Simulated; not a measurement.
# F6CuSn, PBE +U with spin-orbit coupling: a self-consistent calculation at fixed positions

Program: an electronic-structure code (development build), plane waves with its own PAW datasets. The cell is strained, with displaced atoms. It was generated, and needn't be a real material.

## Input

Lengths are in Å, energies in eV and positions fractional. Keys for the starting density, mixing and convergence are left out.

```yaml
crystal:
  lattice:
    - [2.524832, 4.561434, 0.023941]
    - [-2.569363, 4.587144, 0.095231]
    - [-2.618537, 1.5994, 4.505704]
  atoms:
    - { symbol: F, position: [0.433568, 0.548539, 0.25334] }
    - { symbol: F, position: [0.991451, 0.185174, 0.247453] }
    - { symbol: F, position: [0.814806, 0.787836, 0.258847] }
    - { symbol: F, position: [0.577587, 0.451908, 0.746833] }
    - { symbol: F, position: [0.960873, 0.832487, 0.771625] }
    - { symbol: F, position: [0.189548, 0.22629, 0.757775] }
    - { symbol: Cu, position: [0.516116, 0.988776, 0.521304], spin: 1, spin_axis: [-0.21256, -0.78731, 0.57876] }
    - { symbol: Sn, position: [0.006302, 0.982825, 0.007659] }
kpoints:
  mp_grid: { grid: [4, 5, 4], shift: [0.0, 0.0, 0.0] }
magnetization:
  noncollinear: true
  spin_orbit: true
scf:
  occupations: { method: fermi_dirac, width: 0.076 }
hamiltonian:
  pseudopotentials: { kind: paw_fr }
  xc: pbe
  hubbard:
    projectors: all-electron-ortho-atomic
    sites: [{ species: Cu, l: d, u: 6.29, j: 0.65 }]
basis:
  ecutwfc: 420
```

## Result

- Free energy: -17499.2632 eV per cell, -2187.4079 eV per atom (its zero depends on the PAW datasets)
- Energy extrapolated to zero smearing: -17499.2628 eV per cell
- Valence electrons: 75
- k-points at the start of the run: 80
- Spin: spinor wavefunctions
- Total spin moment of the cell: about (0.0, -0.1, 0.0) μB

Electrons near each atom are the smooth valence density's integral over a sphere (radii in Å: F 0.96, Cu 1.40, Sn 1.40). The spheres may overlap, only waves up to 11 Å⁻¹ are summed, and the values aren't ionic charges. The spin moments are the program's own, under a smooth weight round each atom that overlaps its neighbours', so an atom can show some of a neighbour's spin and they needn't add up to the total.

| Atom | Electrons | Spin moment (x, y, z), μB |
|---|---|---|
| F 1 | 6.72 | 0.00, -0.03, 0.00 |
| F 2 | 6.68 | -0.02, 0.01, -0.01 |
| F 3 | 6.76 | 0.02, 0.00, 0.01 |
| F 4 | 6.71 | 0.00, -0.03, 0.00 |
| F 5 | 6.75 | -0.02, 0.01, -0.01 |
| F 6 | 6.71 | 0.02, 0.01, 0.01 |
| Cu 7 | 17.55 | 0.03, -0.05, 0.01 |
| Sn 8 | 13.26 | 0.00, 0.00, 0.00 |

Eigenvalues of the Hubbard occupation matrices (spin and orbital together):

- Cu 7 3d: 0.16 0.99 0.99 0.99 1.00 1.00 1.00 1.00 1.00 1.00

Long-wave Fourier components of the smooth valence density, as its integral over the cell times exp(-iG·r), in electrons:

| h k l | d, Å | Re | Im |
|---|---|---|---|
| 0 0 1 | 4.448 | -5.15 | 1.59 |
| 1 1 0 | 4.291 | 0.47 | 1.72 |
| 0 1 1 | 4.285 | -0.45 | 1.62 |
| 1 0 0 | 4.191 | -0.06 | 3.41 |
| 1 1 1 | 3.820 | 22.0 | -3.55 |
| 1 0 -1 | 3.711 | 21.0 | 0.44 |
| 0 1 0 | 3.649 | 20.6 | 1.66 |
| 0 1 2 | 2.723 | 22.6 | -1.27 |
| 1 1 -1 | 2.661 | 23.0 | 3.83 |
| 1 0 1 | 2.650 | 25.2 | -4.27 |
| 1 2 1 | 2.627 | 7.24 | 0.83 |
| 2 1 0 | 2.605 | 6.42 | 0.27 |
| 1 -1 -1 | 2.546 | 7.48 | -2.88 |
| 1 1 2 | 2.332 | -11.9 | 2.73 |

This state isn't known to be the ground state.
